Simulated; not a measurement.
# O3PbTi, a composed functional: a self-consistent calculation at fixed positions

Program: an electronic-structure code (development build), plane waves with its own PAW datasets. The cell is strained, with displaced atoms. It was generated, and needn't be a real material.

## Input

Lengths are in Å, energies in eV and positions fractional. Keys for the starting density, mixing and convergence are left out.

```yaml
crystal:
  lattice:
    - [3.96314544, 0.03758817, -0.00867012]
    - [0.03758817, 4.03710118, 0.00723589]
    - [-0.00918292, 0.00766386, 4.33098811]
  atoms:
    - { symbol: O, position: [0.49446562, 0.99363512, 0.5917667] }
    - { symbol: O, position: [0.99869121, 0.49027121, 0.60476221] }
    - { symbol: O, position: [0.50817311, 0.49573476, 0.12636675] }
    - { symbol: Pb, position: [0.99593919, 0.00368361, 0.99390359] }
    - { symbol: Ti, position: [0.50185795, 0.48833944, 0.52812411], spin: 1.0 }
kpoints:
  mp_grid: { grid: [3, 3, 3], shift: [0, 0, 0] }
magnetization:
  spin_polarized: true
scf:
  occupations: { method: fermi_dirac }
hamiltonian:
  pseudopotentials: { kind: paw }
  xc:
    exchange: pbe
    correlation: pbe
    exx: [{ coeff: 0.156, omega: 0.585 }, { coeff: 0.092 }]
basis:
  ecutwfc: 420
```

## Result

The hybrid ran on the mesh above. Its free energy and density were then corrected to a 5×5×4 mesh, by adding the change that a PBE run showed between the two meshes.

- Free energy: -16112.7171 eV per cell, -3222.5434 eV per atom (its zero depends on the PAW datasets)
- Valence electrons: 44
- k-points at the start of the run: 14
- Spin: collinear, with every site's spin moment under 0.01 μB

Electrons near each atom are the smooth valence density's integral over a sphere (radii in Å: O 0.95, Pb 1.40, Ti 1.40). The spheres may overlap, only waves up to 11 Å⁻¹ are summed, and the values aren't ionic charges.

| Atom | Electrons |
|---|---|
| O 1 | 5.67 |
| O 2 | 5.69 |
| O 3 | 5.70 |
| Pb 4 | 11.73 |
| Ti 5 | 11.81 |

Long-wave Fourier components of the smooth valence density, as the integral over the cell of the density times exp(-iG·r), in electrons:

| h k l | d, Å | Re | Im |
|---|---|---|---|
| 0 0 1 | 4.331 | -3.91 | 4.26 |
| 0 1 0 | 4.037 | -4.30 | -1.10 |
| 1 0 0 | 3.963 | -4.32 | 0.47 |
| 0 1 1 | 2.958 | 11.0 | 2.29 |
| 0 1 -1 | 2.947 | 10.8 | -1.62 |
| 1 0 -1 | 2.930 | 11.0 | -2.18 |
| 1 0 1 | 2.917 | 11.4 | 2.89 |
| 1 1 0 | 2.855 | 9.51 | -0.30 |
| 1 -1 0 | 2.801 | 9.29 | -0.33 |
| 1 1 -1 | 2.384 | 8.48 | 5.87 |
| 1 1 1 | 2.383 | 8.84 | -5.78 |
| 1 -1 -1 | 2.358 | 8.80 | 6.15 |
| 1 -1 1 | 2.346 | 8.22 | -5.35 |
| 0 0 2 | 2.166 | 11.9 | -11.2 |

This state isn't known to be the ground state. A hybrid can settle in a wrong state on a partly filled d or f shell, so these values are doubtful.
